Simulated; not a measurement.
# CoSr15S16, PBE +U: a self-consistent calculation at fixed positions

Program: an electronic-structure code (development build), plane waves with its own PAW datasets. The cell is a crystal's, with a point defect. It was generated, and needn't be a real material.

## Input

Lengths are in Å, energies in eV and positions fractional. Keys for the starting density, mixing and convergence are left out.

```yaml
crystal:
  lattice:
    - [-6.09353052, 6.09353052, 6.09353052]
    - [6.09353052, -6.09353052, 6.09353052]
    - [6.09353052, 6.09353052, -6.09353052]
  atoms:
    - { symbol: Co, position: [0.0, 0.0, 0.0], spin: 3.0 }
    - { symbol: Sr, position: [0.0, 0.25, 0.75] }
    - { symbol: Sr, position: [0.0, 0.5, 0.5] }
    - { symbol: Sr, position: [0.0, 0.75, 0.25] }
    - { symbol: Sr, position: [0.25, 0.0, 0.75] }
    - { symbol: Sr, position: [0.25, 0.25, 0.5] }
    - { symbol: Sr, position: [0.25, 0.5, 0.25] }
    - { symbol: Sr, position: [0.25, 0.75, 0.0] }
    - { symbol: Sr, position: [0.5, 0.0, 0.5] }
    - { symbol: Sr, position: [0.5, 0.25, 0.25] }
    - { symbol: Sr, position: [0.5, 0.5, 0.0] }
    - { symbol: Sr, position: [0.5, 0.75, 0.75] }
    - { symbol: Sr, position: [0.75, 0.0, 0.25] }
    - { symbol: Sr, position: [0.75, 0.25, 0.0] }
    - { symbol: Sr, position: [0.75, 0.5, 0.75] }
    - { symbol: Sr, position: [0.75, 0.75, 0.5] }
    - { symbol: S, position: [0.5, 0.5, 0.5] }
    - { symbol: S, position: [0.5, 0.75, 0.25] }
    - { symbol: S, position: [0.5, 0.0, 0.0] }
    - { symbol: S, position: [0.5, 0.25, 0.75] }
    - { symbol: S, position: [0.75, 0.5, 0.25] }
    - { symbol: S, position: [0.75, 0.75, 0.0] }
    - { symbol: S, position: [0.75, 0.0, 0.75] }
    - { symbol: S, position: [0.75, 0.25, 0.5] }
    - { symbol: S, position: [0.0, 0.5, 0.0] }
    - { symbol: S, position: [0.0, 0.75, 0.75] }
    - { symbol: S, position: [0.0, 0.0, 0.5] }
    - { symbol: S, position: [0.0, 0.25, 0.25] }
    - { symbol: S, position: [0.25, 0.5, 0.75] }
    - { symbol: S, position: [0.25, 0.75, 0.5] }
    - { symbol: S, position: [0.25, 0.0, 0.25] }
    - { symbol: S, position: [0.25, 0.25, 0.0] }
kpoints:
  mp_grid: { grid: [2, 2, 2], shift: [0.0, 0.0, 0.0] }
magnetization:
  spin_polarized: true
scf:
  occupations: { method: gaussian, width: 0.0284 }
hamiltonian:
  pseudopotentials: { kind: paw }
  xc: pbe
  hubbard:
    projectors: all-electron-ortho-atomic
    sites: [{ species: Co, l: d, u_eff: 2.5 }]
basis:
  ecutwfc: 420
```

## Result

- Free energy: -72784.5519 eV per cell, -2274.5172 eV per atom (its zero depends on the PAW datasets)
- Energy extrapolated to zero smearing: -72784.5519 eV per cell
- Valence electrons: 263
- k-points at the start of the run: 8 (the crystal's symmetry wasn't imposed)
- Spin: collinear

Electrons near each atom are the smooth valence density's integral over a sphere (radii in Å: Co 1.39, Sr 1.40, S 1.32). The spheres may overlap, only waves up to 11 Å⁻¹ are summed, and the values aren't ionic charges. The spin moments are the program's own, from other spheres that don't overlap.

| Atom | Electrons | Spin moment, μB |
|---|---|---|
| Co 1 | 15.45 | 2.69 |
| Sr 2 | 8.01 | 0.00 |
| Sr 3 | 8.01 | 0.00 |
| Sr 4 | 8.01 | 0.00 |
| Sr 5 | 8.01 | 0.00 |
| Sr 6 | 8.01 | 0.00 |
| Sr 7 | 8.01 | 0.00 |
| Sr 8 | 8.01 | 0.00 |
| Sr 9 | 8.01 | 0.00 |
| Sr 10 | 8.01 | 0.00 |
| Sr 11 | 8.01 | 0.00 |
| Sr 12 | 8.01 | 0.00 |
| Sr 13 | 8.01 | 0.00 |
| Sr 14 | 8.01 | 0.00 |
| Sr 15 | 8.01 | 0.00 |
| Sr 16 | 8.01 | 0.00 |
| S 17 | 5.35 | 0.00 |
| S 18 | 5.35 | 0.00 |
| S 19 | 5.35 | 0.00 |
| S 20 | 5.35 | 0.00 |
| S 21 | 5.35 | 0.00 |
| S 22 | 5.29 | 0.04 |
| S 23 | 5.29 | 0.04 |
| S 24 | 5.35 | 0.00 |
| S 25 | 5.35 | 0.00 |
| S 26 | 5.29 | 0.04 |
| S 27 | 5.35 | 0.00 |
| S 28 | 5.29 | 0.04 |
| S 29 | 5.35 | 0.00 |
| S 30 | 5.35 | 0.00 |
| S 31 | 5.29 | 0.04 |
| S 32 | 5.29 | 0.04 |

Eigenvalues of the Hubbard occupation matrices (spin up; spin down):

- Co 1 3d: 1.00 1.00 1.00 1.00 1.00; 0.03 0.16 0.16 1.00 1.00

Long-wave Fourier components of the smooth valence density, as its integral over the cell times exp(-iG·r), in electrons:

| h k l | d, Å | Re | Im |
|---|---|---|---|
| 0 0 1 | 8.618 | 7.35 | 0.00 |
| 0 1 0 | 8.618 | 7.35 | 0.00 |
| 0 1 -1 | 8.618 | 7.35 | 0.00 |
| 1 0 0 | 8.618 | 7.35 | 0.00 |
| 1 0 -1 | 8.618 | 7.35 | 0.00 |
| 1 -1 0 | 8.618 | 7.35 | 0.00 |
| 1 1 -1 | 6.093 | 7.49 | 0.00 |
| 1 -1 1 | 6.093 | 7.49 | 0.00 |
| 1 -1 -1 | 6.093 | 7.49 | 0.00 |
| 0 1 1 | 4.975 | 7.71 | 0.00 |
| 0 1 -2 | 4.975 | 7.71 | 0.00 |
| 0 2 -1 | 4.975 | 7.72 | 0.00 |
| 1 0 1 | 4.975 | 7.71 | 0.00 |
| 1 0 -2 | 4.975 | 7.71 | 0.00 |

This state isn't known to be the ground state.
